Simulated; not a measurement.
# Ta2Al2O8, r2SCAN: a self-consistent calculation at fixed positions

Program: an electronic-structure code (development build), plane waves with its own PAW datasets. The cell is a crystal's, with a point defect. It was generated, and needn't be a real material. It carries a charge of -1 e.

## Input

Lengths are in Å, energies in eV and positions fractional. Keys for the starting density, mixing and convergence are left out.

```yaml
crystal:
  lattice:
    - [0.014497, 3.838116, -0.061023]
    - [6.090115, -1.895763, -0.005287]
    - [2.010912, 0.106809, -6.33061]
  atoms:
    - { symbol: Ta, position: [0.106081, 0.202571, 0.765652] }
    - { symbol: Ta, position: [0.876668, 0.784071, 0.237927] }
    - { symbol: Al, position: [0.194415, 0.392428, 0.180681] }
    - { symbol: O, position: [0.793987, 0.599684, 0.817288] }
    - { symbol: O, position: [0.140067, 0.295262, 0.474137] }
    - { symbol: O, position: [0.859397, 0.726405, 0.528943] }
    - { symbol: O, position: [0.262778, 0.525277, 0.856166] }
    - { symbol: Al, position: [0.724579, 0.472059, 0.133609] }
    - { symbol: O, position: [0.063538, 0.105119, 0.135915] }
    - { symbol: O, position: [0.949293, 0.887731, 0.862498] }
    - { symbol: O, position: [0.615974, 0.279635, 0.785398] }
    - { symbol: O, position: [0.370661, 0.722753, 0.195526] }
kpoints:
  mp_grid: { grid: [5, 3, 3], shift: [0.0, 0.0, 0.0] }
magnetization:
  spin_polarized: false
scf:
  occupations: { method: fermi_dirac, width: 0.016 }
  lower_state_search: "off"
hamiltonian:
  pseudopotentials: { kind: paw }
  xc: r2scan
total_charge: -1
basis:
  ecutwfc: 500
```

## Result

- Free energy: -25498.8488 eV per cell, -2124.9041 eV per atom (its zero depends on the PAW datasets)
- Energy extrapolated to zero smearing: -25498.8442 eV per cell
- Valence electrons: 81
- k-points at the start of the run: 23
- Spin: not polarised

Electrons near each atom are the smooth valence density's integral over a sphere (radii in Å: Ta 1.40, Al 1.40, O 0.95). The spheres may overlap, only waves up to 11 Å⁻¹ are summed, and the values aren't ionic charges.

| Atom | Electrons |
|---|---|
| Ta 1 | 12.13 |
| Ta 2 | 12.29 |
| Al 3 | 3.79 |
| O 4 | 5.43 |
| O 5 | 5.85 |
| O 6 | 5.67 |
| O 7 | 5.56 |
| Al 8 | 3.29 |
| O 9 | 5.87 |
| O 10 | 5.78 |
| O 11 | 5.81 |
| O 12 | 5.87 |

Long-wave Fourier components of the smooth valence density, as the integral over the cell of the density times exp(-iG·r), in electrons:

| h k l | d, Å | Re | Im |
|---|---|---|---|
| 0 0 1 | 6.316 | 9.15 | 6.51 |
| 0 1 0 | 5.800 | -3.87 | 3.30 |
| 0 1 1 | 5.133 | 18.4 | -3.43 |
| 0 1 -1 | 3.737 | -13.0 | 6.91 |
| 1 -1 0 | 3.645 | 24.5 | -0.07 |
| 1 0 0 | 3.640 | 21.3 | -0.21 |
| 1 0 1 | 3.342 | -1.82 | -0.79 |
| 1 -1 -1 | 3.253 | -3.23 | -0.38 |
| 0 1 2 | 3.222 | 0.30 | -7.26 |
| 0 0 2 | 3.158 | -18.3 | 5.81 |
| 1 -1 1 | 3.070 | 3.46 | 1.54 |
| 0 2 1 | 3.011 | 12.2 | 0.36 |
| 1 0 -1 | 2.994 | 0.41 | -2.38 |
| 0 2 0 | 2.900 | -19.1 | -4.26 |

This state isn't known to be the ground state.
